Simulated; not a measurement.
# KCrO3, r2SCAN0: a self-consistent calculation at fixed positions

Program: an electronic-structure code (development build), plane waves with its own PAW datasets. The cell is a known structure type with other elements put in, at an estimated volume. It was generated, and needn't be a real material.

## Input

Lengths are in Å, energies in eV and positions fractional. Keys for the starting density, mixing and convergence are left out.

```yaml
crystal:
  lattice:
    - [3.92884536, 0.0, 0.0]
    - [0.0, 3.92884536, 0.0]
    - [0.0, 0.0, 3.94564098]
  atoms:
    - { symbol: K, position: [0.0, 0.0, 0.0], spin: 0.0 }
    - { symbol: Cr, position: [0.5, 0.5, 0.482], spin: 3.0 }
    - { symbol: O, position: [0.5, 0.5, 0.016], spin: 0.0 }
    - { symbol: O, position: [0.5, 0.0, 0.515], spin: 0.0 }
    - { symbol: O, position: [0.0, 0.5, 0.515], spin: 0.0 }
kpoints:
  mp_grid: { grid: [5, 5, 5], shift: [0, 0, 0] }
magnetization:
  spin_polarized: true
scf:
  occupations: { method: fermi_dirac, width: 0.0455 }
hamiltonian:
  pseudopotentials: { kind: paw }
  xc: r2scan0
basis:
  ecutwfc: 500
```

## Result

- Free energy: -6627.6335 eV per cell, -1325.5267 eV per atom (its zero depends on the PAW datasets)
- Energy extrapolated to zero smearing: -6627.6335 eV per cell
- Valence electrons: 41
- k-points at the start of the run: 18
- Spin: collinear
- Total spin moment of the cell: about 1.0 μB

Electrons near each atom are the smooth valence density's integral over a sphere (radii in Å: K 1.40, Cr 1.40, O 0.95). The spheres may overlap, only waves up to 11 Å⁻¹ are summed, and the values aren't ionic charges. The spin moments are the program's own, from other spheres that don't overlap.

| Atom | Electrons | Spin moment, μB |
|---|---|---|
| K 1 | 7.92 | -0.01 |
| Cr 2 | 14.12 | 2.16 |
| O 3 | 5.58 | -0.63 |
| O 4 | 5.72 | -0.06 |
| O 5 | 5.53 | -0.75 |

Long-wave Fourier components of the smooth valence density, as its integral over the cell times exp(-iG·r), in electrons:

| h k l | d, Å | Re | Im |
|---|---|---|---|
| 0 0 1 | 3.946 | -9.46 | -0.76 |
| 0 1 0 | 3.929 | -9.28 | 0.00 |
| 1 0 0 | 3.929 | -9.62 | 0.00 |
| 0 1 1 | 2.784 | 8.98 | 1.46 |
| 0 1 -1 | 2.784 | 8.98 | -1.46 |
| 1 0 1 | 2.784 | 9.46 | 1.42 |
| 1 0 -1 | 2.784 | 9.46 | -1.42 |
| 1 1 0 | 2.778 | 9.03 | 0.00 |
| 1 -1 0 | 2.778 | 9.03 | 0.00 |
| 1 1 1 | 2.272 | 6.74 | -1.90 |
| 1 1 -1 | 2.272 | 6.74 | 1.90 |
| 1 -1 1 | 2.272 | 6.74 | -1.90 |
| 1 -1 -1 | 2.272 | 6.74 | 1.90 |
| 0 0 2 | 1.973 | 17.6 | -0.20 |

This state isn't known to be the ground state. A hybrid can settle in a wrong state on a partly filled d or f shell, so these values are doubtful.
